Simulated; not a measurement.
# O4Co2Na2, a composed functional: a self-consistent calculation at fixed positions

Program: an electronic-structure code (development build), plane waves with its own PAW datasets. The cell is a known structure type with other elements put in, at an estimated volume. It was generated, and needn't be a real material.

## Input

Lengths are in Å, energies in eV and positions fractional. Keys for the starting density, mixing and convergence are left out.

```yaml
crystal:
  lattice:
    - [2.672148, 1.433836, 0.0]
    - [-2.672148, 4.301508, 0.0]
    - [-0.709237, -1.433836, -5.250045]
  atoms:
    - { symbol: O, position: [0.122, 0.361, 0.205], spin: 0.0 }
    - { symbol: O, position: [0.622, 0.861, 0.205], spin: 0.0 }
    - { symbol: O, position: [0.378, 0.139, 0.795], spin: 0.0 }
    - { symbol: O, position: [0.878, 0.639, 0.795], spin: 0.0 }
    - { symbol: Co, position: [0.0, 0.0, 0.0], spin: 3.0 }
    - { symbol: Co, position: [0.5, 0.5, 0.0], spin: -3.0 }
    - { symbol: Na, position: [0.25, 0.75, 0.5], spin: 0.0 }
    - { symbol: Na, position: [0.75, 0.25, 0.5], spin: 0.0 }
kpoints:
  mp_grid: { grid: [6, 4, 4], shift: [0.0, 0.0, 0.5] }
magnetization:
  spin_polarized: true
scf:
  occupations: { method: cold, width: 0.0617 }
hamiltonian:
  pseudopotentials: { kind: paw }
  xc: { exchange: r2scan, correlation: pbe }
basis:
  ecutwfc: 500
```

## Result

- Free energy: -15515.5481 eV per cell, -1939.4435 eV per atom (its zero depends on the PAW datasets)
- Energy extrapolated to zero smearing: -15515.5481 eV per cell
- Valence electrons: 76
- k-points at the start of the run: 48
- Spin: collinear, with every site's spin moment under 0.01 μB

Electrons near each atom are the smooth valence density's integral over a sphere (radii in Å: O 0.95, Co 1.39, Na 1.40). The spheres may overlap, only waves up to 11 Å⁻¹ are summed, and the values aren't ionic charges.

| Atom | Electrons |
|---|---|
| O 1 | 5.71 |
| O 2 | 5.71 |
| O 3 | 5.71 |
| O 4 | 5.71 |
| Co 5 | 17.05 |
| Co 6 | 17.05 |
| Na 7 | 8.61 |
| Na 8 | 8.61 |

Long-wave Fourier components of the smooth valence density, as the integral over the cell of the density times exp(-iG·r), in electrons:

| h k l | d, Å | Re | Im |
|---|---|---|---|
| 0 0 1 | 5.250 | 20.4 | 0.00 |
| 1 -1 0 | 2.648 | 11.8 | 0.00 |
| 0 0 2 | 2.625 | 21.8 | 0.00 |
| 1 -1 -1 | 2.503 | 20.0 | 0.00 |
| 0 2 0 | 2.488 | 7.42 | 0.00 |
| 1 1 -1 | 2.488 | 7.41 | 0.00 |
| 0 2 -1 | 2.417 | 19.0 | 0.00 |
| 1 1 0 | 2.417 | 19.0 | 0.00 |
| 1 -1 1 | 2.247 | 46.2 | 0.00 |
| 0 2 1 | 2.111 | 42.7 | 0.00 |
| 1 1 -2 | 2.111 | 42.7 | 0.00 |
| 1 -1 -2 | 2.003 | 1.34 | 0.00 |
| 0 2 -2 | 1.987 | 3.95 | 0.00 |
| 1 1 1 | 1.987 | 3.96 | 0.00 |

This state isn't known to be the ground state.
